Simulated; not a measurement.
# Rh3B2Os, r2SCAN: a self-consistent calculation at fixed positions

Program: an electronic-structure code (development build), plane waves with its own PAW datasets. The cell is a known structure type with other elements put in, at an estimated volume. It was generated, and needn't be a real material.

## Input

Lengths are in Å, energies in eV and positions fractional. Keys for the starting density, mixing and convergence are left out.

```yaml
crystal:
  lattice:
    - [2.56032276, 4.43460668, 0.0]
    - [-2.56032276, 4.43460668, 0.0]
    - [0.0, 0.0, 2.89317949]
  atoms:
    - { symbol: Rh, position: [0.5, 0.5, 0.5] }
    - { symbol: Rh, position: [0.5, 0.0, 0.5] }
    - { symbol: Rh, position: [0.0, 0.5, 0.5] }
    - { symbol: B, position: [0.3333, 0.3334, 0.0] }
    - { symbol: B, position: [0.6666, 0.6667, 0.0] }
    - { symbol: Os, position: [0.0, 0.0, 0.0] }
kpoints:
  mp_grid: { grid: [4, 4, 6], shift: [0.0, 0.0, 0.5] }
magnetization:
  spin_polarized: false
scf:
  occupations: { method: fermi_dirac }
  lower_state_search: "off"
hamiltonian:
  pseudopotentials: { kind: paw }
  xc: r2scan
basis:
  ecutwfc: 500
```

## Result

- Free energy: -30954.3443 eV per cell, -5159.0574 eV per atom (its zero depends on the PAW datasets)
- Energy extrapolated to zero smearing: -30954.2675 eV per cell
- Valence electrons: 73
- k-points at the start of the run: 21
- Spin: not polarised

Electrons near each atom are the smooth valence density's integral over a sphere (radii in Å: Rh 1.40, B 1.15, Os 1.40). The spheres may overlap, only waves up to 11 Å⁻¹ are summed, and the values aren't ionic charges.

| Atom | Electrons |
|---|---|
| Rh 1 | 17.15 |
| Rh 2 | 17.15 |
| Rh 3 | 17.15 |
| B 4 | 3.53 |
| B 5 | 3.53 |
| Os 6 | 14.53 |

Long-wave Fourier components of the smooth valence density, as its integral over the cell times exp(-iG·r), in electrons:

| h k l | d, Å | Re | Im |
|---|---|---|---|
| 0 1 0 | 4.435 | -3.48 | 0.00 |
| 1 0 0 | 4.435 | -3.48 | 0.00 |
| 1 1 0 | 4.435 | -3.47 | 0.00 |
| 0 0 1 | 2.893 | -19.9 | 0.00 |
| 1 -1 0 | 2.560 | 0.30 | 0.00 |
| 1 2 0 | 2.560 | 0.30 | 0.00 |
| 2 1 0 | 2.560 | 0.30 | 0.00 |
| 0 1 1 | 2.423 | 14.7 | 0.00 |
| 0 1 -1 | 2.423 | 14.7 | 0.00 |
| 1 0 1 | 2.423 | 14.7 | 0.00 |
| 1 0 -1 | 2.423 | 14.7 | 0.00 |
| 1 1 1 | 2.423 | 14.7 | 0.00 |
| 1 1 -1 | 2.423 | 14.7 | 0.00 |
| 0 2 0 | 2.217 | 28.6 | 0.00 |

This state isn't known to be the ground state.
